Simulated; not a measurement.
# Sn8Ru2Li2Ga, r2SCAN: a self-consistent calculation at fixed positions

Program: an electronic-structure code (development build), plane waves with its own PAW datasets. The cell is a crystal's, with a point defect. It was generated, and needn't be a real material.

## Input

Lengths are in Å, energies in eV and positions fractional. Keys for the starting density, mixing and convergence are left out.

```yaml
crystal:
  lattice:
    - [0.015838, 6.954782, 0.115433]
    - [6.893439, 0.015838, -0.189232]
    - [3.614135, 3.388015, -5.894875]
  atoms:
    - { symbol: Sn, position: [0.702393, 0.521618, 0.273565] }
    - { symbol: Sn, position: [0.51858, 0.018432, 0.276442] }
    - { symbol: Sn, position: [0.0148, 0.198809, 0.287158] }
    - { symbol: Sn, position: [0.202745, 0.694354, 0.278434] }
    - { symbol: Sn, position: [0.800664, 0.295225, 0.72249] }
    - { symbol: Sn, position: [0.983741, 0.795127, 0.721455] }
    - { symbol: Sn, position: [0.486247, 0.981812, 0.706237] }
    - { symbol: Sn, position: [0.286803, 0.475428, 0.721555] }
    - { symbol: Ru, position: [0.258067, 0.261236, 0.494545] }
    - { symbol: Ru, position: [0.765063, 0.766107, 0.493159] }
    - { symbol: Li, position: [0.002745, 0.004191, 0.992309] }
    - { symbol: Li, position: [0.482159, 0.499957, 0.009647] }
    - { symbol: Ga, position: [0.617121, 0.895074, 0.993634] }
kpoints:
  mp_grid: { grid: [3, 3, 3], shift: [0.5, 0.0, 0.5] }
magnetization:
  spin_polarized: false
scf:
  occupations: { method: methfessel_paxton, width: 0.0176 }
hamiltonian:
  pseudopotentials: { kind: paw }
  xc: r2scan
basis:
  ecutwfc: 500
```

## Result

- Free energy: -64290.7846 eV per cell, -4945.4450 eV per atom (its zero depends on the PAW datasets)
- Energy extrapolated to zero smearing: -64290.7847 eV per cell
- Valence electrons: 163
- k-points at the start of the run: 14
- Spin: not polarised

Electrons near each atom are the smooth valence density's integral over a sphere (radii in Å: Sn 1.40, Ru 1.40, Li 1.40, Ga 1.40). The spheres may overlap, only waves up to 11 Å⁻¹ are summed, and the values aren't ionic charges.

| Atom | Electrons |
|---|---|
| Sn 1 | 12.23 |
| Sn 2 | 12.29 |
| Sn 3 | 12.20 |
| Sn 4 | 12.30 |
| Sn 5 | 12.33 |
| Sn 6 | 12.22 |
| Sn 7 | 12.30 |
| Sn 8 | 12.17 |
| Ru 9 | 15.03 |
| Ru 10 | 14.98 |
| Li 11 | 2.68 |
| Li 12 | 2.67 |
| Ga 13 | 12.56 |

Long-wave Fourier components of the smooth valence density, as its integral over the cell times exp(-iG·r), in electrons:

| h k l | d, Å | Re | Im |
|---|---|---|---|
| 0 1 1 | 6.081 | 7.88 | 8.40 |
| 1 0 0 | 6.066 | -7.01 | 7.64 |
| 1 0 1 | 5.890 | -8.92 | 9.35 |
| 0 0 1 | 5.849 | -29.3 | -0.85 |
| 0 1 0 | 5.797 | 9.32 | 6.66 |
| 1 1 1 | 4.907 | -5.56 | -3.29 |
| 1 -1 0 | 4.878 | 2.27 | 13.0 |
| 1 -1 -1 | 3.866 | -15.7 | 10.5 |
| 1 1 2 | 3.788 | -24.6 | 3.25 |
| 1 1 0 | 3.731 | -25.6 | 5.42 |
| 1 -1 1 | 3.636 | -16.1 | 7.43 |
| 2 0 1 | 3.476 | -1.78 | -12.1 |
| 0 1 2 | 3.476 | 9.63 | 5.85 |
| 1 0 -1 | 3.450 | -7.78 | 5.78 |

This state isn't known to be the ground state.
